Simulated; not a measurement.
# Co2F4H4, r2SCAN: a self-consistent calculation at fixed positions

Program: an electronic-structure code (development build), plane waves with its own PAW datasets. The cell is a known structure type with other elements put in, at an estimated volume. It was generated, and needn't be a real material.

## Input

Lengths are in Å, energies in eV and positions fractional. Keys for the starting density, mixing and convergence are left out.

```yaml
crystal:
  lattice:
    - [6.63915378, 0.0, 0.0]
    - [-1.65978795, 2.87484142, 0.0]
    - [0.0, 0.0, 4.84808253]
  atoms:
    - { symbol: Co, position: [0.0, 0.0, 0.0] }
    - { symbol: Co, position: [0.5, 0.0, 0.0] }
    - { symbol: F, position: [0.16665, 0.6667, 0.2246] }
    - { symbol: F, position: [0.66665, 0.6667, 0.2246] }
    - { symbol: F, position: [0.33335, 0.3333, 0.7754] }
    - { symbol: F, position: [0.83335, 0.3333, 0.7754] }
    - { symbol: H, position: [0.16665, 0.6667, 0.429] }
    - { symbol: H, position: [0.66665, 0.6667, 0.429] }
    - { symbol: H, position: [0.33335, 0.3333, 0.571] }
    - { symbol: H, position: [0.83335, 0.3333, 0.571] }
kpoints:
  mp_grid: { grid: [3, 6, 4], shift: [0.5, 0.0, 0.0] }
magnetization:
  spin_polarized: true
scf:
  occupations: { method: fermi_dirac, width: 0.096 }
hamiltonian:
  pseudopotentials: { kind: paw }
  xc: r2scan
basis:
  ecutwfc: 500
```

## Result

- Free energy: -13557.5929 eV per cell, -1355.7593 eV per atom (its zero depends on the PAW datasets)
- Energy extrapolated to zero smearing: -13557.5719 eV per cell
- Valence electrons: 66
- k-points at the start of the run: 38
- Spin: collinear
- Total spin moment of the cell: about 3.7 μB

Electrons near each atom are the smooth valence density's integral over a sphere (radii in Å: Co 1.39, F 0.96, H 0.66). The spheres may overlap, only waves up to 11 Å⁻¹ are summed, and the values aren't ionic charges. The spin moments are the program's own, from other spheres that don't overlap.

| Atom | Electrons | Spin moment, μB |
|---|---|---|
| Co 1 | 16.21 | 1.85 |
| Co 2 | 16.21 | 1.85 |
| F 3 | 6.84 | 0.01 |
| F 4 | 6.84 | 0.01 |
| F 5 | 6.84 | 0.01 |
| F 6 | 6.84 | 0.01 |
| H 7 | 0.96 | -0.01 |
| H 8 | 0.96 | -0.01 |
| H 9 | 0.96 | -0.01 |
| H 10 | 0.96 | -0.01 |

Long-wave Fourier components of the smooth valence density, as its integral over the cell times exp(-iG·r), in electrons:

| h k l | d, Å | Re | Im |
|---|---|---|---|
| 0 0 1 | 4.848 | 31.1 | 0.00 |
| 0 1 0 | 2.875 | 13.4 | 0.00 |
| 2 0 0 | 2.875 | 13.4 | 0.00 |
| 2 -1 0 | 2.875 | 13.4 | 0.00 |
| 0 1 1 | 2.473 | 38.9 | 0.00 |
| 0 1 -1 | 2.473 | 4.99 | 0.00 |
| 2 0 1 | 2.473 | 4.99 | 0.00 |
| 2 0 -1 | 2.473 | 38.9 | 0.00 |
| 2 -1 1 | 2.473 | 38.9 | 0.00 |
| 2 -1 -1 | 2.473 | 4.99 | 0.00 |
| 0 0 2 | 2.424 | 5.32 | 0.00 |
| 0 1 2 | 1.853 | 28.0 | 0.00 |
| 0 1 -2 | 1.853 | 21.8 | 0.00 |
| 2 0 2 | 1.853 | 21.8 | 0.00 |

This state isn't known to be the ground state.
